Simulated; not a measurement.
# Tm4Sn2S10, a composed functional: a self-consistent calculation at fixed positions

Program: an electronic-structure code (development build), plane waves with its own PAW datasets. The cell is a known structure type with other elements put in, at an estimated volume. It was generated, and needn't be a real material.

## Input

Lengths are in Å, energies in eV and positions fractional. Keys for the starting density, mixing and convergence are left out.

```yaml
crystal:
  lattice:
    - [7.638593, 0.0, 0.0]
    - [0.0, 11.131738, 0.0]
    - [0.0, 0.0, 3.766934]
  atoms:
    - { symbol: Tm, position: [0.46598, 0.17285, 0.5] }
    - { symbol: Tm, position: [0.53402, 0.82715, 0.5] }
    - { symbol: Tm, position: [0.96598, 0.32715, 0.5] }
    - { symbol: Tm, position: [0.03402, 0.67285, 0.5] }
    - { symbol: Sn, position: [0.0, 0.0, 0.0] }
    - { symbol: Sn, position: [0.5, 0.5, 0.0] }
    - { symbol: S, position: [0.82826, 0.09314, 0.5] }
    - { symbol: S, position: [0.17174, 0.90686, 0.5] }
    - { symbol: S, position: [0.32826, 0.40686, 0.5] }
    - { symbol: S, position: [0.67174, 0.59314, 0.5] }
    - { symbol: S, position: [0.17306, 0.1951, 0.0] }
    - { symbol: S, position: [0.82694, 0.8049, 0.0] }
    - { symbol: S, position: [0.67306, 0.3049, 0.0] }
    - { symbol: S, position: [0.32694, 0.6951, 0.0] }
    - { symbol: S, position: [0.5, 0.0, 0.0] }
    - { symbol: S, position: [0.0, 0.5, 0.0] }
kpoints:
  mp_grid: { grid: [3, 2, 5], shift: [0.5, 0.5, 0.0] }
magnetization:
  spin_polarized: false
scf:
  occupations: { method: gaussian, width: 0.0114 }
  lower_state_search: standard
hamiltonian:
  pseudopotentials: { kind: paw }
  xc: { exchange: r2scan, correlation: pbe }
basis:
  ecutwfc: 500
```

## Result

- Free energy: -72838.1730 eV per cell, -4552.3858 eV per atom (its zero depends on the PAW datasets)
- Energy extrapolated to zero smearing: -72838.1715 eV per cell
- Valence electrons: 180
- k-points at the start of the run: 6
- Spin: not polarised

Electrons near each atom are the smooth valence density's integral over a sphere (radii in Å: Tm 1.40, Sn 1.40, S 1.32). The spheres may overlap, only waves up to 11 Å⁻¹ are summed, and the values aren't ionic charges.

| Atom | Electrons |
|---|---|
| Tm 1 | 20.76 |
| Tm 2 | 20.76 |
| Tm 3 | 20.76 |
| Tm 4 | 20.76 |
| Sn 5 | 12.25 |
| Sn 6 | 12.25 |
| S 7 | 5.44 |
| S 8 | 5.44 |
| S 9 | 5.44 |
| S 10 | 5.44 |
| S 11 | 5.42 |
| S 12 | 5.42 |
| S 13 | 5.42 |
| S 14 | 5.42 |
| S 15 | 5.42 |
| S 16 | 5.42 |

Long-wave Fourier components of the smooth valence density, as its integral over the cell times exp(-iG·r), in electrons:

| h k l | d, Å | Re | Im |
|---|---|---|---|
| 1 1 0 | 6.298 | -12.6 | 0.00 |
| 1 -1 0 | 6.298 | -12.6 | 0.00 |
| 0 2 0 | 5.566 | -20.0 | 0.00 |
| 1 2 0 | 4.498 | -9.02 | 0.00 |
| 1 -2 0 | 4.498 | 9.02 | 0.00 |
| 2 0 0 | 3.819 | 74.6 | 0.00 |
| 0 0 1 | 3.767 | -44.0 | 0.00 |
| 2 1 0 | 3.613 | 20.8 | 0.00 |
| 2 -1 0 | 3.613 | -20.8 | 0.00 |
| 1 3 0 | 3.338 | 69.5 | 0.00 |
| 1 -3 0 | 3.338 | 69.5 | 0.00 |
| 1 1 1 | 3.233 | 38.0 | 0.00 |
| 1 1 -1 | 3.233 | 38.0 | 0.00 |
| 1 -1 1 | 3.233 | 38.0 | 0.00 |

This state isn't known to be the ground state.
